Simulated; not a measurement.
# AlS8Re4, r2SCAN: a self-consistent calculation at fixed positions

Program: an electronic-structure code (development build), plane waves with its own PAW datasets. The cell is a known structure type with other elements put in, at an estimated volume. It was generated, and needn't be a real material.

## Input

Lengths are in Å, energies in eV and positions fractional. Keys for the starting density, mixing and convergence are left out.

```yaml
crystal:
  lattice:
    - [0.0, 4.803085, 4.803085]
    - [4.803085, 0.0, 4.803085]
    - [4.803085, 4.803085, 0.0]
  atoms:
    - { symbol: Al, position: [0.0, 0.0, 0.0] }
    - { symbol: S, position: [0.6345, 0.6345, 0.6345] }
    - { symbol: S, position: [0.0965, 0.6345, 0.6345] }
    - { symbol: S, position: [0.6345, 0.6345, 0.0965] }
    - { symbol: S, position: [0.6345, 0.0965, 0.6345] }
    - { symbol: S, position: [0.1337, 0.1337, 0.1337] }
    - { symbol: S, position: [0.5989, 0.1337, 0.1337] }
    - { symbol: S, position: [0.1337, 0.1337, 0.5989] }
    - { symbol: S, position: [0.1337, 0.5989, 0.1337] }
    - { symbol: Re, position: [0.3972, 0.3972, 0.3972] }
    - { symbol: Re, position: [0.8084, 0.3972, 0.3972] }
    - { symbol: Re, position: [0.3972, 0.3972, 0.8084] }
    - { symbol: Re, position: [0.3972, 0.8084, 0.3972] }
kpoints:
  mp_grid: { grid: [3, 3, 3], shift: [0.0, 0.0, 0.0] }
magnetization:
  spin_polarized: false
scf:
  occupations: { method: fermi_dirac }
  lower_state_search: "off"
hamiltonian:
  pseudopotentials: { kind: paw }
  xc: r2scan
basis:
  ecutwfc: 500
```

## Result

- Free energy: -51317.0652 eV per cell, -3947.4666 eV per atom (its zero depends on the PAW datasets)
- Energy extrapolated to zero smearing: -51316.8763 eV per cell
- Valence electrons: 111
- k-points at the start of the run: 4
- Spin: not polarised

Electrons near each atom are the smooth valence density's integral over a sphere (radii in Å: Al 1.40, S 1.32, Re 1.40). The spheres may overlap, only waves up to 11 Å⁻¹ are summed, and the values aren't ionic charges.

| Atom | Electrons |
|---|---|
| Al 1 | 2.66 |
| S 2 | 5.68 |
| S 3 | 5.68 |
| S 4 | 5.68 |
| S 5 | 5.68 |
| S 6 | 5.54 |
| S 7 | 5.54 |
| S 8 | 5.54 |
| S 9 | 5.54 |
| Re 10 | 13.97 |
| Re 11 | 13.97 |
| Re 12 | 13.97 |
| Re 13 | 13.97 |

Long-wave Fourier components of the smooth valence density, as its integral over the cell times exp(-iG·r), in electrons:

| h k l | d, Å | Re | Im |
|---|---|---|---|
| 0 0 1 | 5.546 | -23.3 | -10.6 |
| 0 1 0 | 5.546 | -23.3 | -10.6 |
| 1 0 0 | 5.546 | -23.3 | -10.6 |
| 1 1 1 | 5.546 | -23.3 | 10.6 |
| 0 1 1 | 4.803 | 10.4 | 0.00 |
| 1 0 1 | 4.803 | 10.4 | 0.00 |
| 1 1 0 | 4.803 | 10.4 | 0.00 |
| 0 1 -1 | 3.396 | 3.89 | 0.00 |
| 1 0 -1 | 3.396 | 3.89 | 0.00 |
| 1 1 2 | 3.396 | 3.89 | 0.00 |
| 1 -1 0 | 3.396 | 3.89 | 0.00 |
| 1 2 1 | 3.396 | 3.89 | 0.00 |
| 2 1 1 | 3.396 | 3.89 | 0.00 |
| 0 1 2 | 2.896 | 7.53 | -10.8 |

This state isn't known to be the ground state.
